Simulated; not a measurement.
# SBi2C2, PBE: a self-consistent calculation at fixed positions

Program: an electronic-structure code (development build), plane waves with its own PAW datasets. The cell is a known structure type with other elements put in, then strained and with its atoms displaced. It was generated, and needn't be a real material.

## Input

Lengths are in Å, energies in eV and positions fractional. Keys for the starting density, mixing and convergence are left out.

```yaml
crystal:
  lattice:
    - [0.006143, 3.80969, 0.002259]
    - [3.821872, 0.006143, 0.00118]
    - [1.912156, 1.904371, -5.985767]
  atoms:
    - { symbol: S, position: [0.94943, 0.921201, 0.023158] }
    - { symbol: Bi, position: [0.30503, 0.433766, 0.292937] }
    - { symbol: Bi, position: [0.616029, 0.667996, 0.733362] }
    - { symbol: C, position: [0.429858, 0.987367, 0.001445] }
    - { symbol: C, position: [0.065807, 0.456584, 0.021635] }
kpoints:
  mp_grid: { grid: [5, 5, 3], shift: [0.0, 0.0, 0.5] }
magnetization:
  spin_polarized: false
scf:
  occupations: { method: fermi_dirac, width: 0.0217 }
  lower_state_search: "off"
hamiltonian:
  pseudopotentials: { kind: paw }
  xc: pbe
basis:
  ecutwfc: 420
```

## Result

- Free energy: -26187.4493 eV per cell, -5237.4899 eV per atom (its zero depends on the PAW datasets)
- Energy extrapolated to zero smearing: -26187.4459 eV per cell
- Valence electrons: 44
- k-points at the start of the run: 38
- Spin: not polarised

Electrons near each atom are the smooth valence density's integral over a sphere (radii in Å: S 1.32, Bi 1.40, C 1.06). The spheres may overlap, only waves up to 11 Å⁻¹ are summed, and the values aren't ionic charges.

| Atom | Electrons |
|---|---|
| S 1 | 6.09 |
| Bi 2 | 12.91 |
| Bi 3 | 12.85 |
| C 4 | 3.86 |
| C 5 | 3.87 |

Long-wave Fourier components of the smooth valence density, as its integral over the cell times exp(-iG·r), in electrons:

| h k l | d, Å | Re | Im |
|---|---|---|---|
| 0 0 1 | 5.987 | 7.12 | -0.82 |
| 0 1 0 | 3.642 | -10.2 | 5.42 |
| 0 1 1 | 3.640 | -5.87 | 4.74 |
| 1 0 0 | 3.632 | -6.98 | -3.80 |
| 1 0 1 | 3.629 | -9.99 | -4.22 |
| 0 0 2 | 2.994 | -7.43 | 1.02 |
| 0 1 -1 | 2.761 | 13.0 | -2.05 |
| 0 1 2 | 2.760 | 13.9 | -5.67 |
| 1 0 -1 | 2.758 | 14.5 | 3.71 |
| 1 0 2 | 2.754 | 13.6 | -1.27 |
| 1 1 1 | 2.703 | 11.7 | -1.26 |
| 1 -1 0 | 2.694 | 9.90 | 7.51 |
| 1 1 0 | 2.464 | -3.95 | 0.79 |
| 1 1 2 | 2.462 | -4.52 | 1.39 |

This state isn't known to be the ground state.
